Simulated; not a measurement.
# Cl8Hg6Cu, r2SCAN: a self-consistent calculation at fixed positions

Program: an electronic-structure code (development build), plane waves with its own PAW datasets. The cell is a known structure type with other elements put in, then strained and with its atoms displaced. It was generated, and needn't be a real material.

## Input

Lengths are in Å, energies in eV and positions fractional. Keys for the starting density, mixing and convergence are left out.

```yaml
crystal:
  lattice:
    - [0.082658, 5.655872, 5.727453]
    - [5.695203, 0.045824, 5.764287]
    - [5.645019, 5.642522, 0.096008]
  atoms:
    - { symbol: Cl, position: [0.265346, 0.253676, 0.245495] }
    - { symbol: Cl, position: [0.757036, 0.745148, 0.78495] }
    - { symbol: Hg, position: [0.506082, 0.010264, 0.002873] }
    - { symbol: Hg, position: [0.508124, 0.959644, 0.517165] }
    - { symbol: Hg, position: [0.012902, 0.480046, 0.475469] }
    - { symbol: Hg, position: [0.007102, 0.49503, 0.997794] }
    - { symbol: Hg, position: [0.469739, 0.517846, 0.038392] }
    - { symbol: Hg, position: [0.984511, 0.032151, 0.489324] }
    - { symbol: Cl, position: [0.79349, 0.191149, 0.249264] }
    - { symbol: Cl, position: [0.212856, 0.805186, 0.199796] }
    - { symbol: Cl, position: [0.203982, 0.748567, 0.787162] }
    - { symbol: Cl, position: [0.801151, 0.214117, 0.770166] }
    - { symbol: Cl, position: [0.223278, 0.244381, 0.755029] }
    - { symbol: Cl, position: [0.798153, 0.792802, 0.194189] }
    - { symbol: Cu, position: [0.006605, 0.974691, 0.994338] }
kpoints:
  mp_grid: { grid: [3, 3, 3], shift: [0.0, 0.0, 0.5] }
magnetization:
  spin_polarized: false
scf:
  occupations: { method: fermi_dirac, width: 0.131 }
  lower_state_search: "off"
hamiltonian:
  pseudopotentials: { kind: paw }
  xc: r2scan
basis:
  ecutwfc: 500
```

## Result

- Free energy: -98271.4664 eV per cell, -6551.4311 eV per atom (its zero depends on the PAW datasets)
- Energy extrapolated to zero smearing: -98271.3136 eV per cell
- Valence electrons: 195
- k-points at the start of the run: 14
- Spin: not polarised

Electrons near each atom are the smooth valence density's integral over a sphere (radii in Å: Cl 1.28, Hg 1.40, Cu 1.40). The spheres may overlap, only waves up to 11 Å⁻¹ are summed, and the values aren't ionic charges.

| Atom | Electrons |
|---|---|
| Cl 1 | 6.23 |
| Cl 2 | 6.20 |
| Hg 3 | 18.46 |
| Hg 4 | 18.49 |
| Hg 5 | 18.48 |
| Hg 6 | 18.45 |
| Hg 7 | 18.50 |
| Hg 8 | 18.46 |
| Cl 9 | 6.21 |
| Cl 10 | 6.24 |
| Cl 11 | 6.23 |
| Cl 12 | 6.22 |
| Cl 13 | 6.16 |
| Cl 14 | 6.27 |
| Cu 15 | 18.50 |

Long-wave Fourier components of the smooth valence density, as its integral over the cell times exp(-iG·r), in electrons:

| h k l | d, Å | Re | Im |
|---|---|---|---|
| 1 1 1 | 6.611 | 21.5 | 7.84 |
| 0 1 0 | 6.540 | 23.9 | 1.78 |
| 1 0 0 | 6.484 | 26.9 | -3.31 |
| 0 0 1 | 6.464 | 25.3 | -5.31 |
| 1 1 0 | 5.697 | -16.1 | 3.12 |
| 0 1 1 | 5.628 | -16.0 | 12.7 |
| 1 0 1 | 5.626 | -15.4 | -4.35 |
| 1 2 1 | 4.051 | -12.9 | 12.9 |
| 2 1 1 | 4.024 | -13.1 | -0.19 |
| 1 1 2 | 3.990 | -14.1 | -7.10 |
| 0 1 -1 | 3.982 | -10.9 | 4.76 |
| 1 -1 0 | 3.968 | -12.1 | 15.1 |
| 1 0 -1 | 3.957 | -10.6 | -4.32 |
| 2 2 1 | 3.461 | 12.2 | -5.21 |

This state isn't known to be the ground state.
